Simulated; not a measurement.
# MnInNi2, a composed functional: a self-consistent calculation at fixed positions

Program: an electronic-structure code (development build), plane waves with its own PAW datasets. The cell is a slab in vacuum. It was generated, and needn't be a real material.

## Input

Lengths are in Å, energies in eV and positions fractional. Keys for the starting density, mixing and convergence are left out.

```yaml
crystal:
  lattice:
    - [4.337147, 0.0, 0.0]
    - [2.167444, 3.756272, 0.0]
    - [0.0, 0.0, 19.51291305]
  atoms:
    - { symbol: Mn, position: [0.635132, 0.582561, 0.4672862] }
    - { symbol: In, position: [0.285538, 0.301336, 0.56439103] }
    - { symbol: Ni, position: [0.329708, 0.312841, 0.43560897] }
    - { symbol: Ni, position: [0.923121, 0.977532, 0.52874651] }
kpoints:
  mp_grid: { grid: [5, 5, 1], shift: [0.0, 0.0, 0.0] }
magnetization:
  spin_polarized: false
scf:
  occupations: { method: fermi_dirac }
  lower_state_search: "off"
hamiltonian:
  pseudopotentials: { kind: paw }
  xc:
    exchange: { pbe: { weight: 1.0, kappa: 0.589, mu: 0.2651 } }
    correlation: pbe
efield:
  axis: 3
  dipole_correction: true
basis:
  ecutwfc: 420
```

## Result

- Free energy: -21236.7306 eV per cell, -5309.1827 eV per atom (its zero depends on the PAW datasets)
- Energy extrapolated to zero smearing: -21236.5523 eV per cell
- Valence electrons: 64
- k-points at the start of the run: 13
- Spin: not polarised

Electrons near each atom are the smooth valence density's integral over a sphere (radii in Å: Mn 1.40, In 1.40, Ni 1.38). The spheres may overlap, only waves up to 11 Å⁻¹ are summed, and the values aren't ionic charges.

| Atom | Electrons |
|---|---|
| Mn 1 | 14.16 |
| In 2 | 11.53 |
| Ni 3 | 17.37 |
| Ni 4 | 17.44 |

Long-wave Fourier components of the smooth valence density, as its integral over the cell times exp(-iG·r), in electrons:

| h k l | d, Å | Re | Im |
|---|---|---|---|
| 0 0 1 | 19.513 | -60.3 | -1.82 |
| 0 0 2 | 9.757 | 50.0 | 3.37 |
| 0 0 3 | 6.504 | -35.5 | -4.35 |
| 0 0 4 | 4.878 | 19.6 | 4.48 |
| 0 0 5 | 3.903 | -5.01 | -3.61 |
| 1 0 0 | 3.757 | -3.56 | -5.98 |
| 0 1 0 | 3.756 | -3.87 | -14.3 |
| 1 1 0 | 3.756 | -2.35 | 13.6 |
| 1 0 1 | 3.689 | 1.65 | 10.4 |
| 1 0 -1 | 3.689 | 4.05 | -1.40 |
| 0 1 1 | 3.689 | 1.89 | 18.4 |
| 0 1 -1 | 3.689 | 4.45 | 6.77 |
| 1 1 1 | 3.688 | 0.14 | -9.97 |
| 1 1 -1 | 3.688 | 2.31 | -14.6 |

This state isn't known to be the ground state.
